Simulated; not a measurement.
# Li4Mn2Si2O8, PBE: a self-consistent calculation at fixed positions

Program: an electronic-structure code (development build), plane waves with its own PAW datasets. The cell is strained, with displaced atoms. It was generated, and needn't be a real material.

## Input

Lengths are in Å, energies in eV and positions fractional. Keys for the starting density, mixing and convergence are left out.

```yaml
crystal:
  lattice:
    - [6.109753, -0.011087, 0.275778]
    - [-0.009427, 5.317794, -0.053379]
    - [0.217034, -0.049409, 4.773312]
  atoms:
    - { symbol: Li, position: [0.759815, 0.813194, 0.991545] }
    - { symbol: Li, position: [0.768294, 0.139528, 0.498831] }
    - { symbol: Li, position: [0.223381, 0.821698, 0.003249] }
    - { symbol: Li, position: [0.258417, 0.154919, 0.504849] }
    - { symbol: Mn, position: [0.497888, 0.339416, 0.004342] }
    - { symbol: Mn, position: [0.02957, 0.668411, 0.492588] }
    - { symbol: Si, position: [0.998579, 0.332886, 0.982983] }
    - { symbol: Si, position: [0.514048, 0.68628, 0.478776] }
    - { symbol: O, position: [0.504782, 0.701892, 0.171637] }
    - { symbol: O, position: [0.000554, 0.313196, 0.64471] }
    - { symbol: O, position: [0.502489, 0.391366, 0.603431] }
    - { symbol: O, position: [0.013712, 0.605853, 0.078861] }
    - { symbol: O, position: [0.787256, 0.175263, 0.105417] }
    - { symbol: O, position: [0.707527, 0.82616, 0.612936] }
    - { symbol: O, position: [0.189823, 0.167613, 0.106283] }
    - { symbol: O, position: [0.286853, 0.816773, 0.610225] }
kpoints:
  mp_grid: { grid: [3, 4, 4], shift: [0.0, 0.5, 0.5] }
magnetization:
  spin_polarized: false
scf:
  occupations: { method: fermi_dirac, width: 0.0402 }
  lower_state_search: "off"
hamiltonian:
  pseudopotentials: { kind: paw }
  xc: pbe
basis:
  ecutwfc: 420
```

## Result

- Free energy: -14435.1241 eV per cell, -902.1953 eV per atom (its zero depends on the PAW datasets)
- Energy extrapolated to zero smearing: -14435.0778 eV per cell
- Valence electrons: 98
- k-points at the start of the run: 24
- Spin: not polarised

Electrons near each atom are the smooth valence density's integral over a sphere (radii in Å: Li 1.40, Mn 1.40, Si 1.40, O 0.95). The spheres may overlap, only waves up to 11 Å⁻¹ are summed, and the values aren't ionic charges.

| Atom | Electrons |
|---|---|
| Li 1 | 4.08 |
| Li 2 | 4.18 |
| Li 3 | 4.35 |
| Li 4 | 3.91 |
| Mn 5 | 14.56 |
| Mn 6 | 14.75 |
| Si 7 | 8.08 |
| Si 8 | 8.19 |
| O 9 | 5.97 |
| O 10 | 5.87 |
| O 11 | 5.80 |
| O 12 | 5.96 |
| O 13 | 5.86 |
| O 14 | 5.90 |
| O 15 | 5.84 |
| O 16 | 5.91 |

Long-wave Fourier components of the smooth valence density, as its integral over the cell times exp(-iG·r), in electrons:

| h k l | d, Å | Re | Im |
|---|---|---|---|
| 1 0 0 | 6.091 | 1.13 | -2.41 |
| 0 1 0 | 5.317 | -13.0 | 1.30 |
| 0 0 1 | 4.758 | -0.06 | -0.36 |
| 1 -1 0 | 4.010 | -1.50 | -7.48 |
| 1 1 0 | 4.001 | 2.68 | 10.7 |
| 1 0 1 | 3.926 | -12.5 | 1.52 |
| 1 0 -1 | 3.595 | -12.0 | 2.11 |
| 0 1 -1 | 3.582 | -1.35 | -18.1 |
| 0 1 1 | 3.511 | -0.42 | -18.5 |
| 1 -1 1 | 3.186 | 9.45 | -1.71 |
| 1 1 1 | 3.131 | 5.46 | -0.81 |
| 2 0 0 | 3.046 | 17.3 | -6.09 |
| 1 1 -1 | 2.998 | 6.44 | 0.33 |
| 1 -1 -1 | 2.959 | 8.31 | -1.95 |

This state isn't known to be the ground state.
